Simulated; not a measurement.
# Ce3GaBr3, PBE: a self-consistent calculation at fixed positions

Program: an electronic-structure code (development build), plane waves with its own PAW datasets. The cell is strained, with displaced atoms. It was generated, and needn't be a real material.

## Input

Lengths are in Å, energies in eV and positions fractional. Keys for the starting density, mixing and convergence are left out.

```yaml
crystal:
  lattice:
    - [5.828884, -0.016624, 0.017919]
    - [-0.016624, 5.885675, -0.019825]
    - [0.017919, -0.019825, 5.900746]
  atoms:
    - { symbol: Ce, position: [0.516973, 0.477085, 0.032887] }
    - { symbol: Ce, position: [0.987159, 0.46384, 0.49964] }
    - { symbol: Ce, position: [0.519683, 0.016707, 0.486224] }
    - { symbol: Ga, position: [0.510795, 0.459658, 0.514786] }
    - { symbol: Br, position: [0.469633, 0.962058, 0.986634] }
    - { symbol: Br, position: [0.019627, 0.497579, 0.002556] }
    - { symbol: Br, position: [0.020275, 0.960619, 0.490963] }
kpoints:
  mp_grid: { grid: [3, 3, 3], shift: [0.0, 0.5, 0.0] }
magnetization:
  spin_polarized: false
scf:
  occupations: { method: fermi_dirac }
  lower_state_search: "off"
hamiltonian:
  pseudopotentials: { kind: paw }
  xc: pbe
basis:
  ecutwfc: 420
```

## Result

- Free energy: -31867.0620 eV per cell, -4552.4374 eV per atom (its zero depends on the PAW datasets)
- Energy extrapolated to zero smearing: -31866.6615 eV per cell
- Valence electrons: 70
- k-points at the start of the run: 14
- Spin: not polarised

Electrons near each atom are the smooth valence density's integral over a sphere (radii in Å: Ce 1.40, Ga 1.40, Br 1.40). The spheres may overlap, only waves up to 11 Å⁻¹ are summed, and the values aren't ionic charges.

| Atom | Electrons |
|---|---|
| Ce 1 | 9.40 |
| Ce 2 | 9.41 |
| Ce 3 | 9.43 |
| Ga 4 | 12.34 |
| Br 5 | 6.18 |
| Br 6 | 6.20 |
| Br 7 | 6.20 |

Long-wave Fourier components of the smooth valence density, as its integral over the cell times exp(-iG·r), in electrons:

| h k l | d, Å | Re | Im |
|---|---|---|---|
| 0 0 1 | 5.901 | -15.5 | -1.55 |
| 0 1 0 | 5.886 | -15.1 | -4.72 |
| 1 0 0 | 5.829 | -15.2 | 1.19 |
| 0 1 -1 | 4.181 | -0.86 | 3.88 |
| 1 0 1 | 4.159 | -0.24 | -1.92 |
| 1 -1 0 | 4.153 | -1.55 | -4.86 |
| 0 1 1 | 4.153 | -0.93 | 4.06 |
| 1 0 -1 | 4.134 | -0.59 | -2.63 |
| 1 1 0 | 4.130 | 0.17 | 0.89 |
| 1 -1 1 | 3.411 | -3.17 | 2.61 |
| 1 1 -1 | 3.384 | -3.69 | -2.49 |
| 1 1 1 | 3.383 | -3.43 | -2.83 |
| 1 -1 -1 | 3.382 | -3.06 | 2.94 |
| 0 0 2 | 2.950 | 30.0 | -1.84 |

This state isn't known to be the ground state.
